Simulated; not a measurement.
# DyCd, a composed functional: a self-consistent calculation at fixed positions

Program: an electronic-structure code (development build), plane waves with its own PAW datasets. The cell is a known structure type with other elements put in, then strained and with its atoms displaced. It was generated, and needn't be a real material.

## Input

Lengths are in Å, energies in eV and positions fractional. Keys for the starting density, mixing and convergence are left out.

```yaml
crystal:
  lattice:
    - [3.856503, -0.059041, -0.059476]
    - [-0.059041, 3.984686, -0.063219]
    - [-0.059476, -0.063219, 4.004543]
  atoms:
    - { symbol: Dy, position: [0.000986, 0.993108, 0.024173] }
    - { symbol: Cd, position: [0.491596, 0.506097, 0.517241] }
kpoints:
  mp_grid: { grid: [5, 5, 5], shift: [0.0, 0.5, 0.0] }
magnetization:
  spin_polarized: false
scf:
  occupations: { method: fermi_dirac }
  lower_state_search: "off"
hamiltonian:
  pseudopotentials: { kind: paw }
  xc:
    exchange: { pbe: { weight: 1.0, kappa: 0.572, mu: 0.2571 } }
    correlation: pbe
basis:
  ecutwfc: 420
```

## Result

- Free energy: -18912.6325 eV per cell, -9456.3163 eV per atom (its zero depends on the PAW datasets)
- Energy extrapolated to zero smearing: -18912.2294 eV per cell
- Valence electrons: 40
- k-points at the start of the run: 63
- Spin: not polarised

Electrons near each atom are the smooth valence density's integral over a sphere (radii in Å: Dy 1.40, Cd 1.40). The spheres may overlap, only waves up to 11 Å⁻¹ are summed, and the values aren't ionic charges.

| Atom | Electrons |
|---|---|
| Dy 1 | 17.80 |
| Cd 2 | 18.73 |

Long-wave Fourier components of the smooth valence density, as its integral over the cell times exp(-iG·r), in electrons:

| h k l | d, Å | Re | Im |
|---|---|---|---|
| 0 0 1 | 4.002 | -0.92 | -0.56 |
| 0 1 0 | 3.982 | -0.84 | 1.26 |
| 1 0 0 | 3.854 | -0.83 | -0.92 |
| 0 1 -1 | 2.869 | 25.0 | 3.29 |
| 1 0 -1 | 2.820 | 24.7 | 3.82 |
| 1 -1 0 | 2.813 | 24.9 | 0.57 |
| 0 1 1 | 2.778 | 24.5 | -3.16 |
| 1 0 1 | 2.734 | 24.2 | -2.56 |
| 1 1 0 | 2.728 | 24.3 | 0.62 |
| 1 -1 1 | 2.301 | -0.65 | -1.87 |
| 1 1 -1 | 2.301 | -0.55 | 0.62 |
| 1 -1 -1 | 2.301 | -0.28 | -1.07 |
| 1 1 1 | 2.209 | -0.44 | -0.17 |
| 0 0 2 | 2.001 | 17.4 | -4.60 |

This state isn't known to be the ground state.
